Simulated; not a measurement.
# F8Nb2P2, PBE: a self-consistent calculation at fixed positions

Program: an electronic-structure code (development build), plane waves with its own PAW datasets. The cell is a known structure type with other elements put in, then strained and with its atoms displaced. It was generated, and needn't be a real material.

## Input

Lengths are in Å, energies in eV and positions fractional. Keys for the starting density, mixing and convergence are left out.

```yaml
crystal:
  lattice:
    - [2.810045, 4.233637, -0.009034]
    - [2.777072, -4.211447, 0.023632]
    - [-0.017537, 0.026409, -6.832721]
  atoms:
    - { symbol: F, position: [0.254863, 0.758055, 0.954331] }
    - { symbol: F, position: [0.762608, 0.245348, 0.450755] }
    - { symbol: F, position: [0.750067, 0.248876, 0.046297] }
    - { symbol: F, position: [0.236938, 0.752002, 0.547975] }
    - { symbol: Nb, position: [0.999977, 0.000747, 0.999128] }
    - { symbol: Nb, position: [0.999013, 0.998369, 0.497892] }
    - { symbol: F, position: [0.715839, 0.771802, 0.751241] }
    - { symbol: F, position: [0.287342, 0.221267, 0.251164] }
    - { symbol: F, position: [0.775181, 0.711907, 0.246343] }
    - { symbol: F, position: [0.223983, 0.285831, 0.749906] }
    - { symbol: P, position: [0.359878, 0.654628, 0.748778] }
    - { symbol: P, position: [0.64714, 0.350384, 0.250368] }
kpoints:
  mp_grid: { grid: [4, 4, 3], shift: [0.0, 0.5, 0.5] }
magnetization:
  spin_polarized: false
scf:
  occupations: { method: fermi_dirac }
  lower_state_search: "off"
hamiltonian:
  pseudopotentials: { kind: paw }
  xc: pbe
basis:
  ecutwfc: 420
```

## Result

- Free energy: -17065.8868 eV per cell, -1422.1572 eV per atom (its zero depends on the PAW datasets)
- Energy extrapolated to zero smearing: -17065.6486 eV per cell
- Valence electrons: 92
- k-points at the start of the run: 24
- Spin: not polarised

Electrons near each atom are the smooth valence density's integral over a sphere (radii in Å: F 0.96, Nb 1.40, P 1.39). The spheres may overlap, only waves up to 11 Å⁻¹ are summed, and the values aren't ionic charges.

| Atom | Electrons |
|---|---|
| F 1 | 6.83 |
| F 2 | 6.84 |
| F 3 | 6.84 |
| F 4 | 6.83 |
| Nb 5 | 11.53 |
| Nb 6 | 11.57 |
| F 7 | 6.84 |
| F 8 | 6.83 |
| F 9 | 6.83 |
| F 10 | 6.81 |
| P 11 | 7.48 |
| P 12 | 7.65 |

Long-wave Fourier components of the smooth valence density, as its integral over the cell times exp(-iG·r), in electrons:

| h k l | d, Å | Re | Im |
|---|---|---|---|
| 0 0 1 | 6.832 | 0.15 | -0.15 |
| 1 0 0 | 4.676 | 15.6 | 0.17 |
| 0 1 0 | 4.643 | 15.6 | 0.13 |
| 1 -1 0 | 4.222 | 15.1 | -0.37 |
| 1 0 -1 | 3.859 | -11.9 | 0.24 |
| 1 0 1 | 3.859 | 9.91 | 0.10 |
| 0 1 -1 | 3.856 | 11.2 | 0.19 |
| 0 1 1 | 3.825 | -10.9 | -0.07 |
| 1 -1 1 | 3.604 | -12.5 | 0.08 |
| 1 -1 -1 | 3.579 | 12.5 | -0.28 |
| 0 0 2 | 3.416 | 7.83 | 0.22 |
| 1 1 0 | 2.793 | 15.5 | -0.54 |
| 0 1 -2 | 2.763 | 14.6 | -0.40 |
| 1 0 -2 | 2.759 | 15.4 | -0.17 |

This state isn't known to be the ground state.
